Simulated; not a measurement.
# Ag2Zr2, r2SCAN: a self-consistent calculation at fixed positions

Program: an electronic-structure code (development build), plane waves with its own PAW datasets. The cell matches entry 1509569 of the Crystallography Open Database, at 0.995 times its volume per atom.

## Input

Lengths are in Å, energies in eV and positions fractional. Keys for the starting density, mixing and convergence are left out.

```yaml
crystal:
  lattice:
    - [3.461982, 0.0, 0.0]
    - [0.0, 3.461982, 0.0]
    - [0.0, 0.0, 6.591542]
  atoms:
    - { symbol: Ag, position: [0.0, 0.5, 0.105] }
    - { symbol: Ag, position: [0.5, 0.0, 0.895] }
    - { symbol: Zr, position: [0.0, 0.5, 0.645] }
    - { symbol: Zr, position: [0.5, 0.0, 0.355] }
kpoints:
  mp_grid: { grid: [5, 5, 3], shift: [0.5, 0.5, 0.5] }
magnetization:
  spin_polarized: false
scf:
  occupations: { method: cold, width: 0.049 }
  lower_state_search: "off"
hamiltonian:
  pseudopotentials: { kind: paw }
  xc: r2scan
basis:
  ecutwfc: 500
```

## Result

- Free energy: -23598.3946 eV per cell, -5899.5987 eV per atom (its zero depends on the PAW datasets)
- Energy extrapolated to zero smearing: -23598.3932 eV per cell
- Valence electrons: 62
- k-points at the start of the run: 12
- Spin: not polarised

Electrons near each atom are the smooth valence density's integral over a sphere (radii in Å: Ag 1.40, Zr 1.40). The spheres may overlap, only waves up to 11 Å⁻¹ are summed, and the values aren't ionic charges.

| Atom | Electrons |
|---|---|
| Ag 1 | 18.25 |
| Ag 2 | 18.25 |
| Zr 3 | 9.96 |
| Zr 4 | 9.96 |

Long-wave Fourier components of the smooth valence density, as its integral over the cell times exp(-iG·r), in electrons:

| h k l | d, Å | Re | Im |
|---|---|---|---|
| 0 0 1 | 6.591 | 14.9 | 0.00 |
| 0 0 2 | 3.296 | 3.58 | 0.00 |
| 0 1 1 | 3.065 | 0.00 | 6.31 |
| 0 1 -1 | 3.065 | 0.00 | -6.31 |
| 1 0 1 | 3.065 | 0.00 | -6.31 |
| 1 0 -1 | 3.065 | 0.00 | 6.31 |
| 1 1 0 | 2.448 | -30.0 | 0.00 |
| 1 -1 0 | 2.448 | -30.0 | 0.00 |
| 0 1 2 | 2.387 | 0.00 | 28.2 |
| 0 1 -2 | 2.387 | 0.00 | -28.2 |
| 1 0 2 | 2.387 | 0.00 | -28.2 |
| 1 0 -2 | 2.387 | 0.00 | 28.2 |
| 1 1 1 | 2.295 | -10.7 | 0.00 |
| 1 1 -1 | 2.295 | -10.7 | 0.00 |

This state isn't known to be the ground state.
